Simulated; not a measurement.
# Ca2IrNiO6, PBE: a self-consistent calculation at fixed positions

Program: an electronic-structure code (development build), plane waves with its own PAW datasets. The cell is a crystal's, with a point defect. It was generated, and needn't be a real material.

## Input

Lengths are in Å, energies in eV and positions fractional. Keys for the starting density, mixing and convergence are left out.

```yaml
crystal:
  lattice:
    - [3.009158, -0.090817, -0.064371]
    - [1.647644, -4.72543, 0.100294]
    - [0.149814, 0.195725, -7.026347]
  atoms:
    - { symbol: Ca, position: [0.222221, 0.478084, 0.756226] }
    - { symbol: Ca, position: [0.67386, 0.509716, 0.261628] }
    - { symbol: Ir, position: [0.023005, 0.987812, 0.990217] }
    - { symbol: Ni, position: [0.876983, 0.023854, 0.507606] }
    - { symbol: O, position: [0.960413, 0.126307, 0.740891] }
    - { symbol: O, position: [0.0759, 0.905141, 0.24693] }
    - { symbol: O, position: [0.715359, 0.725697, 0.959244] }
    - { symbol: O, position: [0.392951, 0.21731, 0.430842] }
    - { symbol: O, position: [0.32672, 0.2598, 0.050595] }
    - { symbol: O, position: [0.652776, 0.706585, 0.539331] }
kpoints:
  mp_grid: { grid: [6, 4, 3], shift: [0.5, 0.5, 0.0] }
magnetization:
  spin_polarized: false
scf:
  occupations: { method: fermi_dirac }
  lower_state_search: "off"
hamiltonian:
  pseudopotentials: { kind: paw }
  xc: pbe
basis:
  ecutwfc: 420
```

## Result

- Free energy: -24811.0712 eV per cell, -2481.1071 eV per atom (its zero depends on the PAW datasets)
- Energy extrapolated to zero smearing: -24810.9800 eV per cell
- Valence electrons: 91
- k-points at the start of the run: 36
- Spin: not polarised

Electrons near each atom are the smooth valence density's integral over a sphere (radii in Å: Ca 1.40, Ir 1.40, Ni 1.38, O 0.95). The spheres may overlap, only waves up to 11 Å⁻¹ are summed, and the values aren't ionic charges.

| Atom | Electrons |
|---|---|
| Ca 1 | 9.02 |
| Ca 2 | 8.92 |
| Ir 3 | 17.13 |
| Ni 4 | 19.53 |
| O 5 | 5.86 |
| O 6 | 5.79 |
| O 7 | 5.87 |
| O 8 | 5.85 |
| O 9 | 5.79 |
| O 10 | 5.63 |

Long-wave Fourier components of the smooth valence density, as its integral over the cell times exp(-iG·r), in electrons:

| h k l | d, Å | Re | Im |
|---|---|---|---|
| 0 0 1 | 7.013 | -2.09 | 0.39 |
| 0 1 0 | 4.668 | 20.2 | -2.79 |
| 0 1 -1 | 3.994 | -4.98 | 3.17 |
| 0 1 1 | 3.786 | -1.69 | 2.95 |
| 0 0 2 | 3.506 | 18.5 | 1.56 |
| 1 1 0 | 2.912 | 14.8 | 5.59 |
| 0 1 -2 | 2.885 | 25.2 | 1.75 |
| 1 0 0 | 2.808 | 16.0 | 7.54 |
| 0 1 2 | 2.728 | 24.0 | 0.22 |
| 1 1 1 | 2.714 | -7.94 | -8.47 |
| 1 1 -1 | 2.665 | 0.73 | -3.59 |
| 1 0 1 | 2.662 | 4.38 | -5.52 |
| 1 0 -1 | 2.554 | -0.19 | -16.4 |
| 0 0 3 | 2.338 | -2.43 | 1.53 |

This state isn't known to be the ground state.
